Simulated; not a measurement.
# CdHgO2, a composed functional: a self-consistent calculation at fixed positions

Program: an electronic-structure code (development build), plane waves with its own PAW datasets. The cell is a crystal's, with a point defect. It was generated, and needn't be a real material.

## Input

Lengths are in Å, energies in eV and positions fractional. Keys for the starting density, mixing and convergence are left out.

```yaml
crystal:
  lattice:
    - [3.043396, 1.794976, 0.002228]
    - [3.050658, -1.807457, 0.147743]
    - [-0.015777, 0.247365, -5.950515]
  atoms:
    - { symbol: Cd, position: [0.944811, 0.00624, 0.021009] }
    - { symbol: Hg, position: [0.389173, 0.527049, 0.536295] }
    - { symbol: O, position: [0.330178, 0.385847, 0.172217] }
    - { symbol: O, position: [0.699461, 0.661175, 0.790882] }
kpoints:
  mp_grid: { grid: [6, 6, 3], shift: [0.0, 0.5, 0.5] }
magnetization:
  spin_polarized: false
scf:
  occupations: { method: fermi_dirac }
  lower_state_search: "off"
hamiltonian:
  pseudopotentials: { kind: paw }
  xc:
    exchange: { pbe: { weight: 1.0, kappa: 1.284, mu: 0.218 } }
    correlation: { pbe: { weight: 1.0, beta: 0.0336 } }
basis:
  ecutwfc: 420
```

## Result

- Free energy: -23264.9137 eV per cell, -5816.2284 eV per atom (its zero depends on the PAW datasets)
- Energy extrapolated to zero smearing: -23264.9119 eV per cell
- Valence electrons: 52
- k-points at the start of the run: 54
- Spin: not polarised

Electrons near each atom are the smooth valence density's integral over a sphere (radii in Å: Cd 1.40, Hg 1.40, O 0.95). The spheres may overlap, only waves up to 11 Å⁻¹ are summed, and the values aren't ionic charges.

| Atom | Electrons |
|---|---|
| Cd 1 | 18.76 |
| Hg 2 | 18.57 |
| O 3 | 5.58 |
| O 4 | 5.56 |

Long-wave Fourier components of the smooth valence density, as its integral over the cell times exp(-iG·r), in electrons:

| h k l | d, Å | Re | Im |
|---|---|---|---|
| 0 0 1 | 5.934 | 4.72 | 2.07 |
| 0 1 0 | 3.099 | -4.75 | 2.48 |
| 1 0 0 | 3.091 | -0.52 | -3.20 |
| 1 1 0 | 3.047 | 20.0 | 11.4 |
| 0 0 2 | 2.967 | 17.6 | -10.5 |
| 0 1 -1 | 2.847 | 28.8 | 0.79 |
| 1 0 1 | 2.808 | 14.5 | 7.88 |
| 1 1 -1 | 2.741 | -4.74 | 0.41 |
| 1 1 1 | 2.681 | 6.98 | -1.90 |
| 1 0 -1 | 2.680 | 23.5 | 13.5 |
| 0 1 1 | 2.657 | 14.8 | -6.17 |
| 0 1 -2 | 2.239 | 7.82 | -2.73 |
| 1 0 2 | 2.204 | -0.67 | -1.63 |
| 1 1 -2 | 2.155 | 11.7 | 13.6 |

This state isn't known to be the ground state.
